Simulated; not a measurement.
# B2YIr3, r2SCANh: a self-consistent calculation at fixed positions

Program: an electronic-structure code (development build), plane waves with its own PAW datasets. The cell matches entry 1510727 of the Crystallography Open Database, at 0.975 times its volume per atom.

## Input

Lengths are in Å, energies in eV and positions fractional. Keys for the starting density, mixing and convergence are left out.

```yaml
crystal:
  lattice:
    - [2.693425, 4.659943, 0.0]
    - [2.693425, -4.659943, 0.0]
    - [0.020379, 0.0, -3.073172]
  atoms:
    - { symbol: B, position: [0.332, 0.668, 0.0] }
    - { symbol: B, position: [0.668, 0.332, 0.0] }
    - { symbol: "Y", position: [0.0, 0.0, 0.0] }
    - { symbol: Ir, position: [0.5, 0.0, 0.5], spin: -1.0 }
    - { symbol: Ir, position: [0.0, 0.5, 0.5], spin: 1.0 }
    - { symbol: Ir, position: [0.5, 0.5, 0.5], spin: 1.0 }
kpoints:
  mp_grid: { grid: [4, 4, 6], shift: [0, 0, 0] }
magnetization:
  spin_polarized: true
scf:
  occupations: { method: fermi_dirac }
hamiltonian:
  pseudopotentials: { kind: paw }
  xc: r2scanh
basis:
  ecutwfc: 500
```

## Result

- Free energy: -40018.8545 eV per cell, -6669.8091 eV per atom (its zero depends on the PAW datasets)
- Energy extrapolated to zero smearing: -40018.8361 eV per cell
- Valence electrons: 68
- k-points at the start of the run: 52
- Spin: collinear
- Total spin moment of the cell: about -0.2 μB

Electrons near each atom are the smooth valence density's integral over a sphere (radii in Å: B 1.15, Y 1.40, Ir 1.40). The spheres may overlap, only waves up to 11 Å⁻¹ are summed, and the values aren't ionic charges. The spin moments are the program's own, from other spheres that don't overlap.

| Atom | Electrons | Spin moment, μB |
|---|---|---|
| B 1 | 3.29 | 0.00 |
| B 2 | 3.29 | 0.00 |
| Y 3 | 8.93 | 0.00 |
| Ir 4 | 16.51 | -0.14 |
| Ir 5 | 16.51 | -0.14 |
| Ir 6 | 16.49 | 0.13 |

Long-wave Fourier components of the smooth valence density, as its integral over the cell times exp(-iG·r), in electrons:

| h k l | d, Å | Re | Im |
|---|---|---|---|
| 0 1 0 | 4.664 | -7.86 | 0.00 |
| 1 0 0 | 4.664 | -7.86 | 0.00 |
| 1 -1 0 | 4.660 | -7.95 | 0.00 |
| 0 0 1 | 3.073 | -22.4 | 0.00 |
| 1 1 0 | 2.693 | -2.34 | 0.00 |
| 1 -2 0 | 2.691 | -2.33 | 0.00 |
| 2 -1 0 | 2.691 | -2.33 | 0.00 |
| 0 1 1 | 2.573 | 11.7 | 0.00 |
| 1 0 1 | 2.573 | 11.7 | 0.00 |
| 1 -1 1 | 2.566 | 11.6 | 0.00 |
| 1 -1 -1 | 2.566 | 11.6 | 0.00 |
| 0 1 -1 | 2.559 | 11.6 | 0.00 |
| 1 0 -1 | 2.559 | 11.6 | 0.00 |
| 0 2 0 | 2.332 | 24.7 | 0.00 |

This state isn't known to be the ground state.
